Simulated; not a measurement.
# SbSe4Na3, PBE: a self-consistent calculation at fixed positions

Program: an electronic-structure code (development build), plane waves with its own PAW datasets. The cell is disordered. It was generated, and needn't be a real material.

## Input

Lengths are in Å, energies in eV and positions fractional. Keys for the starting density, mixing and convergence are left out.

```yaml
crystal:
  lattice:
    - [5.713359, 1.213646, -0.19753]
    - [-2.162397, 6.608871, -0.213154]
    - [0.939652, 0.156978, 5.926491]
  atoms:
    - { symbol: Sb, position: [0.80535, 0.059911, 0.343921] }
    - { symbol: Se, position: [0.153624, 0.522796, 0.79111] }
    - { symbol: Se, position: [0.893251, 0.151623, 0.820478] }
    - { symbol: Se, position: [0.634614, 0.802112, 0.973892] }
    - { symbol: Se, position: [0.282071, 0.928106, 0.740821] }
    - { symbol: Na, position: [0.673418, 0.476132, 0.586845] }
    - { symbol: Na, position: [0.158022, 0.715134, 0.283047] }
    - { symbol: Na, position: [0.404562, 0.284885, 0.124356] }
kpoints:
  mp_grid: { grid: [3, 3, 3], shift: [0.0, 0.0, 0.0] }
magnetization:
  spin_polarized: false
scf:
  occupations: { method: fermi_dirac }
  lower_state_search: "off"
hamiltonian:
  pseudopotentials: { kind: paw }
  xc: pbe
basis:
  ecutwfc: 420
```

## Result

- Free energy: -32821.8670 eV per cell, -4102.7334 eV per atom (its zero depends on the PAW datasets)
- Energy extrapolated to zero smearing: -32821.7940 eV per cell
- Valence electrons: 106
- k-points at the start of the run: 14
- Spin: not polarised

Electrons near each atom are the smooth valence density's integral over a sphere (radii in Å: Sb 1.40, Se 1.40, Na 1.40). The spheres may overlap, only waves up to 11 Å⁻¹ are summed, and the values aren't ionic charges.

| Atom | Electrons |
|---|---|
| Sb 1 | 12.89 |
| Se 2 | 14.78 |
| Se 3 | 14.75 |
| Se 4 | 14.77 |
| Se 5 | 14.69 |
| Na 6 | 8.20 |
| Na 7 | 8.18 |
| Na 8 | 8.15 |

Long-wave Fourier components of the smooth valence density, as the integral over the cell of the density times exp(-iG·r), in electrons:

| h k l | d, Å | Re | Im |
|---|---|---|---|
| 0 1 0 | 6.912 | 12.6 | 4.41 |
| 0 0 1 | 5.950 | 13.2 | 23.6 |
| 1 0 0 | 5.769 | 5.35 | 1.59 |
| 1 -1 0 | 4.664 | -10.9 | 20.7 |
| 0 1 -1 | 4.605 | 3.75 | 8.00 |
| 0 1 1 | 4.420 | 2.22 | 1.18 |
| 1 0 1 | 4.416 | 4.15 | 5.72 |
| 1 1 0 | 4.227 | 12.0 | 5.01 |
| 1 -1 1 | 3.916 | 1.91 | 5.01 |
| 1 0 -1 | 3.914 | -16.1 | -9.53 |
| 1 1 1 | 3.553 | 5.91 | 1.50 |
| 1 -1 -1 | 3.466 | 12.6 | 25.4 |
| 0 2 0 | 3.456 | 6.52 | -2.67 |
| 1 1 -1 | 3.348 | -40.1 | 1.79 |

This state isn't known to be the ground state.
